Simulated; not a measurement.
# AgPb, r2SCANh: a self-consistent calculation at fixed positions

Program: an electronic-structure code (development build), plane waves with its own PAW datasets. The cell is a known structure type with other elements put in, at an estimated volume. It was generated, and needn't be a real material.

## Input

Lengths are in Å, energies in eV and positions fractional. Keys for the starting density, mixing and convergence are left out.

```yaml
crystal:
  lattice:
    - [0.0, 3.006388, 3.006388]
    - [3.006388, 0.0, 3.006388]
    - [3.006388, 3.006388, 0.0]
  atoms:
    - { symbol: Ag, position: [0.0, 0.0, 0.0] }
    - { symbol: Pb, position: [0.5, 0.5, 0.5] }
kpoints:
  mp_grid: { grid: [3, 3, 3], shift: [0, 0, 0] }
magnetization:
  spin_polarized: false
scf:
  occupations: { method: fermi_dirac, width: 0.0668 }
hamiltonian:
  pseudopotentials: { kind: paw }
  xc: r2scanh
basis:
  ecutwfc: 500
```

## Result

The hybrid ran on the mesh above. Its free energy and density were then corrected to a 5×5×5 mesh, by adding the change that an r2SCAN run showed between the two meshes.

- Free energy: -19522.9920 eV per cell, -9761.4960 eV per atom (its zero depends on the PAW datasets)
- Valence electrons: 33
- k-points at the start of the run: 4
- Spin: not polarised

Electrons near each atom are the smooth valence density's integral over a sphere (radii in Å: Ag 1.40, Pb 1.40). The spheres may overlap, only waves up to 11 Å⁻¹ are summed, and the values aren't ionic charges.

| Atom | Electrons |
|---|---|
| Ag 1 | 18.04 |
| Pb 2 | 11.96 |

Long-wave Fourier components of the smooth valence density, as its integral over the cell times exp(-iG·r), in electrons:

| h k l | d, Å | Re | Im |
|---|---|---|---|
| 0 0 1 | 3.471 | 5.35 | 0.00 |
| 0 1 0 | 3.471 | 5.35 | 0.00 |
| 1 0 0 | 3.471 | 5.35 | 0.00 |
| 1 1 1 | 3.471 | 5.35 | 0.00 |
| 0 1 1 | 3.006 | 20.1 | 0.00 |
| 1 0 1 | 3.006 | 20.1 | 0.00 |
| 1 1 0 | 3.006 | 20.1 | 0.00 |
| 0 1 -1 | 2.126 | 13.8 | 0.00 |
| 1 0 -1 | 2.126 | 13.8 | 0.00 |
| 1 1 2 | 2.126 | 13.8 | 0.00 |
| 1 2 1 | 2.126 | 13.8 | 0.00 |
| 1 -1 0 | 2.126 | 13.8 | 0.00 |
| 2 1 1 | 2.126 | 13.8 | 0.00 |
| 1 1 -1 | 1.813 | 3.69 | 0.00 |

This state isn't known to be the ground state.
